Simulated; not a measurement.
# F6AlSn, r2SCAN with spin-orbit coupling: a self-consistent calculation at fixed positions

Program: an electronic-structure code (development build), plane waves with its own PAW datasets. The cell is a known structure type with other elements put in, at an estimated volume. It was generated, and needn't be a real material.

## Input

Lengths are in Å, energies in eV and positions fractional. Keys for the starting density, mixing and convergence are left out.

```yaml
crystal:
  lattice:
    - [5.412147, 0.0, 0.0]
    - [-2.706073, 4.687063, 0.0]
    - [-2.706073, 1.562354, 4.81411]
  atoms:
    - { symbol: F, position: [0.421, 0.981, 0.249] }
    - { symbol: F, position: [0.019, 0.191, 0.249] }
    - { symbol: F, position: [0.809, 0.579, 0.249] }
    - { symbol: F, position: [0.579, 0.019, 0.751] }
    - { symbol: F, position: [0.981, 0.809, 0.751] }
    - { symbol: F, position: [0.191, 0.421, 0.751] }
    - { symbol: Al, position: [0.5, 0.5, 0.5] }
    - { symbol: Sn, position: [0.0, 0.0, 0.0] }
kpoints:
  mp_grid: { grid: [4, 4, 4], shift: [0.0, 0.0, 0.5] }
magnetization:
  noncollinear: true
  spin_orbit: true
scf:
  occupations: { method: fermi_dirac }
hamiltonian:
  pseudopotentials: { kind: paw_fr }
  xc: r2scan
basis:
  ecutwfc: 500
```

## Result

- Free energy: -11427.7223 eV per cell, -1428.4653 eV per atom (its zero depends on the PAW datasets)
- Energy extrapolated to zero smearing: -11427.6817 eV per cell
- Valence electrons: 59
- k-points at the start of the run: 64 (the crystal's symmetry wasn't imposed)
- Spin: spinor wavefunctions, with every site's spin moment under 0.01 μB

Electrons near each atom are the smooth valence density's integral over a sphere (radii in Å: F 0.96, Al 1.40, Sn 1.40). The spheres may overlap, only waves up to 11 Å⁻¹ are summed, and the values aren't ionic charges.

| Atom | Electrons |
|---|---|
| F 1 | 6.68 |
| F 2 | 6.68 |
| F 3 | 6.68 |
| F 4 | 6.68 |
| F 5 | 6.68 |
| F 6 | 6.68 |
| Al 7 | 1.22 |
| Sn 8 | 12.31 |

Long-wave Fourier components of the smooth valence density, as its integral over the cell times exp(-iG·r), in electrons:

| h k l | d, Å | Re | Im |
|---|---|---|---|
| 0 0 1 | 4.814 | 9.62 | 0.00 |
| 0 1 0 | 4.458 | 15.2 | 0.00 |
| 1 0 0 | 4.458 | 15.2 | 0.00 |
| 1 -1 -1 | 4.458 | 15.2 | 0.00 |
| 0 1 1 | 3.932 | 6.14 | 0.00 |
| 1 0 -1 | 3.932 | 6.14 | 0.00 |
| 1 -1 0 | 3.932 | 6.14 | 0.00 |
| 0 1 -1 | 2.860 | 11.5 | 0.00 |
| 1 0 1 | 2.860 | 11.5 | 0.00 |
| 1 -1 -2 | 2.860 | 11.5 | 0.00 |
| 1 1 0 | 2.706 | -6.21 | 0.00 |
| 1 -2 -1 | 2.706 | -6.21 | 0.00 |
| 2 -1 -1 | 2.706 | -6.21 | 0.00 |
| 0 1 2 | 2.459 | 1.96 | 0.00 |

A later search on this cell and these settings reached a lower state, so the state above isn't the ground state.
